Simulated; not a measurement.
# Bi2Ta2, r2SCAN: a self-consistent calculation at fixed positions

Program: an electronic-structure code (development build), plane waves with its own PAW datasets. The cell is a known structure type with other elements put in, at an estimated volume. It was generated, and needn't be a real material.

## Input

Lengths are in Å, energies in eV and positions fractional. Keys for the starting density, mixing and convergence are left out.

```yaml
crystal:
  lattice:
    - [2.310838, 4.002487, 0.0]
    - [-2.310838, 4.002487, 0.0]
    - [0.0, 0.0, 7.450635]
  atoms:
    - { symbol: Bi, position: [0.3333, 0.3334, 0.382] }
    - { symbol: Bi, position: [0.6666, 0.6667, 0.882] }
    - { symbol: Ta, position: [0.3333, 0.3334, 0.0] }
    - { symbol: Ta, position: [0.6666, 0.6667, 0.5] }
kpoints:
  mp_grid: { grid: [5, 5, 3], shift: [0.0, 0.0, 0.0] }
magnetization:
  spin_polarized: false
scf:
  occupations: { method: fermi_dirac }
  lower_state_search: "off"
hamiltonian:
  pseudopotentials: { kind: paw }
  xc: r2scan
basis:
  ecutwfc: 500
```

## Result

- Free energy: -44704.2245 eV per cell, -11176.0561 eV per atom (its zero depends on the PAW datasets)
- Energy extrapolated to zero smearing: -44704.0899 eV per cell
- Valence electrons: 56
- k-points at the start of the run: 18
- Spin: not polarised

Electrons near each atom are the smooth valence density's integral over a sphere (radii in Å: Bi 1.40, Ta 1.40). The spheres may overlap, only waves up to 11 Å⁻¹ are summed, and the values aren't ionic charges.

| Atom | Electrons |
|---|---|
| Bi 1 | 13.12 |
| Bi 2 | 13.12 |
| Ta 3 | 10.97 |
| Ta 4 | 10.97 |

Long-wave Fourier components of the smooth valence density, as its integral over the cell times exp(-iG·r), in electrons:

| h k l | d, Å | Re | Im |
|---|---|---|---|
| 0 1 0 | 4.003 | -18.7 | 0.01 |
| 1 0 0 | 4.003 | -18.7 | -0.01 |
| 1 1 0 | 4.003 | -18.7 | 0.00 |
| 0 0 2 | 3.725 | 17.8 | 19.3 |
| 0 1 1 | 3.526 | -10.8 | -1.41 |
| 0 1 -1 | 3.526 | 10.8 | -1.42 |
| 1 0 1 | 3.526 | -10.8 | -1.42 |
| 1 0 -1 | 3.526 | 10.8 | -1.41 |
| 1 1 1 | 3.526 | 10.9 | 1.42 |
| 1 1 -1 | 3.526 | -10.9 | 1.42 |
| 0 1 2 | 2.727 | -6.46 | -7.04 |
| 0 1 -2 | 2.727 | -6.45 | 7.04 |
| 1 0 2 | 2.727 | -6.45 | -7.04 |
| 1 0 -2 | 2.727 | -6.46 | 7.04 |

This state isn't known to be the ground state.
